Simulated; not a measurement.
# Si4O8, r2SCAN: a self-consistent calculation at fixed positions

Program: an electronic-structure code (development build), plane waves with its own PAW datasets. The cell is strained, with displaced atoms. It was generated, and needn't be a real material.

## Input

Lengths are in Å, energies in eV and positions fractional. Keys for the starting density, mixing and convergence are left out.

```yaml
crystal:
  lattice:
    - [2.636098, 4.453355, -0.038462]
    - [-2.489005, 4.368431, -0.047643]
    - [0.015029, -0.081378, 8.661955]
  atoms:
    - { symbol: Si, position: [0.343428, 0.33006, 0.42715] }
    - { symbol: Si, position: [0.633337, 0.674352, 0.966752] }
    - { symbol: Si, position: [0.323764, 0.329986, 0.064629] }
    - { symbol: Si, position: [0.674949, 0.690166, 0.568804] }
    - { symbol: O, position: [0.316774, 0.335516, 0.257792] }
    - { symbol: O, position: [0.678882, 0.653916, 0.766265] }
    - { symbol: O, position: [0.01966, 0.485113, 0.020441] }
    - { symbol: O, position: [0.481993, 0.515847, 0.519105] }
    - { symbol: O, position: [0.522718, 0.029343, 0.99345] }
    - { symbol: O, position: [0.990408, 0.50977, 0.511999] }
    - { symbol: O, position: [0.464184, 0.495363, 0.98643] }
    - { symbol: O, position: [0.487382, 0.035393, 0.500992] }
kpoints:
  mp_grid: { grid: [4, 4, 2], shift: [0.0, 0.0, 0.5] }
magnetization:
  spin_polarized: false
scf:
  occupations: { method: fermi_dirac }
  lower_state_search: "off"
hamiltonian:
  pseudopotentials: { kind: paw }
  xc: r2scan
basis:
  ecutwfc: 500
```

## Result

- Free energy: -7114.6870 eV per cell, -592.8906 eV per atom (its zero depends on the PAW datasets)
- Energy extrapolated to zero smearing: -7114.6870 eV per cell
- Valence electrons: 64
- k-points at the start of the run: 16
- Spin: not polarised

Electrons near each atom are the smooth valence density's integral over a sphere (radii in Å: Si 1.40, O 0.95). The spheres may overlap, only waves up to 11 Å⁻¹ are summed, and the values aren't ionic charges.

| Atom | Electrons |
|---|---|
| Si 1 | 8.48 |
| Si 2 | 6.53 |
| Si 3 | 9.48 |
| Si 4 | 7.14 |
| O 5 | 6.10 |
| O 6 | 5.87 |
| O 7 | 6.09 |
| O 8 | 5.98 |
| O 9 | 6.14 |
| O 10 | 6.03 |
| O 11 | 6.13 |
| O 12 | 6.16 |

Long-wave Fourier components of the smooth valence density, as its integral over the cell times exp(-iG·r), in electrons:

| h k l | d, Å | Re | Im |
|---|---|---|---|
| 0 0 1 | 8.661 | 0.41 | 0.67 |
| 1 0 0 | 4.495 | -19.1 | -2.11 |
| 1 1 0 | 4.409 | -20.2 | 3.97 |
| 0 1 0 | 4.367 | -20.1 | -2.13 |
| 0 0 2 | 4.330 | 26.2 | -1.00 |
| 1 0 -1 | 4.000 | 11.2 | 1.59 |
| 1 0 1 | 3.979 | -11.7 | -1.50 |
| 1 1 -1 | 3.960 | -10.4 | -0.40 |
| 0 1 -1 | 3.920 | 10.6 | -0.03 |
| 1 1 1 | 3.899 | 10.6 | 2.99 |
| 0 1 1 | 3.879 | -11.1 | -1.25 |
| 1 0 -2 | 3.128 | -6.53 | 1.29 |
| 1 1 -2 | 3.119 | -5.58 | 2.66 |
| 1 0 2 | 3.109 | -7.06 | -3.93 |

This state isn't known to be the ground state.
